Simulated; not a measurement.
# Mn4Sc2, PBE +U: a self-consistent calculation at fixed positions

Program: an electronic-structure code (development build), plane waves with its own PAW datasets. The cell is a known structure type with other elements put in, then strained and with its atoms displaced. It was generated, and needn't be a real material.

## Input

Lengths are in Å, energies in eV and positions fractional. Keys for the starting density, mixing and convergence are left out.

```yaml
crystal:
  lattice:
    - [0.009615, 3.618486, 3.428355]
    - [3.664293, -0.005925, 3.443896]
    - [3.649349, 3.619082, 0.009019]
  atoms:
    - { symbol: Mn, position: [0.64793, 0.591305, 0.662242], spin: 4.5 }
    - { symbol: Mn, position: [0.106943, 0.594023, 0.644886], spin: 4.5 }
    - { symbol: Mn, position: [0.634083, 0.600062, 0.111025], spin: 4.5 }
    - { symbol: Mn, position: [0.614605, 0.132931, 0.577244], spin: 4.5 }
    - { symbol: Sc, position: [0.956298, 0.000701, 0.042342] }
    - { symbol: Sc, position: [0.233248, 0.238214, 0.263294] }
kpoints:
  mp_grid: { grid: [5, 4, 5], shift: [0.0, 0.0, 0.0] }
magnetization:
  spin_polarized: true
  magnetic_field: -31.3
scf:
  occupations: { method: fermi_dirac, width: 0.0256 }
hamiltonian:
  pseudopotentials: { kind: paw }
  xc: pbe
  hubbard:
    projectors: all-electron-ortho-atomic
    sites: [{ species: Mn, l: d, u_eff: 2.22 }]
basis:
  ecutwfc: 420
```

## Result

- Free energy: -19859.7303 eV per cell, -3309.9551 eV per atom (its zero depends on the PAW datasets)
- Energy extrapolated to zero smearing: -19859.7259 eV per cell
- Valence electrons: 82
- k-points at the start of the run: 51
- Spin: collinear
- Total spin moment of the cell: about -0.5 μB

Electrons near each atom are the smooth valence density's integral over a sphere (radii in Å: Mn 1.40, Sc 1.40). The spheres may overlap, only waves up to 11 Å⁻¹ are summed, and the values aren't ionic charges. The spin moments are the program's own, from other spheres that don't overlap.

| Atom | Electrons | Spin moment, μB |
|---|---|---|
| Mn 1 | 14.84 | 2.87 |
| Mn 2 | 14.77 | -3.09 |
| Mn 3 | 14.83 | -3.04 |
| Mn 4 | 14.75 | 3.01 |
| Sc 5 | 9.78 | -0.04 |
| Sc 6 | 9.72 | -0.05 |

Long-wave Fourier components of the smooth valence density, as its integral over the cell times exp(-iG·r), in electrons:

| h k l | d, Å | Re | Im |
|---|---|---|---|
| 0 1 0 | 4.130 | -13.5 | 3.50 |
| 1 1 1 | 4.121 | -2.09 | -15.9 |
| 0 0 1 | 4.107 | -8.25 | 7.80 |
| 1 0 0 | 4.105 | -6.50 | 13.6 |
| 0 1 1 | 3.652 | -5.43 | -2.60 |
| 1 0 1 | 3.622 | -0.34 | 1.46 |
| 1 1 0 | 3.432 | -1.85 | 0.17 |
| 1 -1 0 | 2.573 | 9.98 | -3.90 |
| 1 1 2 | 2.570 | 10.1 | 5.69 |
| 1 2 1 | 2.510 | 9.77 | 4.62 |
| 0 1 -1 | 2.493 | 9.54 | 11.5 |
| 1 0 -1 | 2.492 | 9.89 | 1.54 |
| 2 1 1 | 2.489 | 10.3 | 7.23 |
| 0 2 1 | 2.193 | 14.3 | 16.4 |

This state isn't known to be the ground state.
